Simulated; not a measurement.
# Rb3F6Bi, PBE: a self-consistent calculation at fixed positions

Program: an electronic-structure code (development build), plane waves with its own PAW datasets. The cell is a known structure type with other elements put in, then strained and with its atoms displaced. It was generated, and needn't be a real material.

## Input

Lengths are in Å, energies in eV and positions fractional. Keys for the starting density, mixing and convergence are left out.

```yaml
crystal:
  lattice:
    - [0.001199, 6.50256, 0.022448]
    - [6.471711, 0.001199, -0.020871]
    - [3.251525, 3.235671, -4.633913]
  atoms:
    - { symbol: Rb, position: [0.463045, 0.489614, 0.033523], spin: 0.1 }
    - { symbol: F, position: [0.24817, 0.218738, 0.56241], spin: 0.1 }
    - { symbol: F, position: [0.813809, 0.765393, 0.434562], spin: 0.1 }
    - { symbol: Rb, position: [0.755767, 0.212594, 0.519222], spin: 0.1 }
    - { symbol: Rb, position: [0.2605, 0.763802, 0.493188], spin: 0.1 }
    - { symbol: F, position: [0.973969, 0.254662, 0.042012], spin: 0.1 }
    - { symbol: F, position: [0.305787, 0.031296, 0.973095], spin: 0.1 }
    - { symbol: F, position: [0.027582, 0.750243, 0.958379], spin: 0.1 }
    - { symbol: F, position: [0.740759, 0.018759, 0.991573], spin: 0.1 }
    - { symbol: Bi, position: [0.004156, 0.98351, 0.991177], spin: 0.1 }
kpoints:
  mp_grid: { grid: [4, 4, 4], shift: [0.0, 0.0, 0.5] }
magnetization:
  spin_polarized: true
scf:
  occupations: { method: fermi_dirac, width: 0.0257 }
hamiltonian:
  pseudopotentials: { kind: paw }
  xc: pbe
basis:
  ecutwfc: 420
total_charge: 1.0
```

## Result

- Free energy: -27053.0879 eV per cell, -2705.3088 eV per atom (its zero depends on the PAW datasets)
- Energy extrapolated to zero smearing: -27053.0840 eV per cell
- Valence electrons: 83
- k-points at the start of the run: 32
- Spin: collinear, with every site's spin moment under 0.01 μB

Electrons near each atom are the smooth valence density's integral over a sphere (radii in Å: Rb 1.40, F 0.96, Bi 1.40). The spheres may overlap, only waves up to 11 Å⁻¹ are summed, and the values aren't ionic charges.

| Atom | Electrons |
|---|---|
| Rb 1 | 7.45 |
| F 2 | 6.76 |
| F 3 | 6.72 |
| Rb 4 | 7.48 |
| Rb 5 | 7.46 |
| F 6 | 6.78 |
| F 7 | 6.79 |
| F 8 | 7.09 |
| F 9 | 6.95 |
| Bi 10 | 15.24 |

Long-wave Fourier components of the smooth valence density, as its integral over the cell times exp(-iG·r), in electrons:

| h k l | d, Å | Re | Im |
|---|---|---|---|
| 1 0 0 | 5.341 | 17.8 | -2.02 |
| 0 1 1 | 5.322 | 16.6 | 2.26 |
| 1 0 1 | 5.306 | 17.6 | -0.33 |
| 0 1 0 | 5.290 | 21.6 | -1.16 |
| 0 0 1 | 4.635 | 17.7 | 1.06 |
| 1 1 1 | 4.588 | 13.4 | 0.74 |
| 1 -1 0 | 4.586 | 12.6 | -1.97 |
| 1 -1 -1 | 3.275 | 4.34 | 2.18 |
| 1 1 0 | 3.261 | 10.3 | 4.48 |
| 1 1 2 | 3.260 | 6.15 | 1.92 |
| 2 0 1 | 3.251 | 33.6 | -2.58 |
| 1 -1 1 | 3.244 | 11.0 | 0.12 |
| 0 2 1 | 3.236 | 33.2 | 2.10 |
| 1 0 -1 | 2.798 | 5.58 | -0.34 |

This state isn't known to be the ground state.
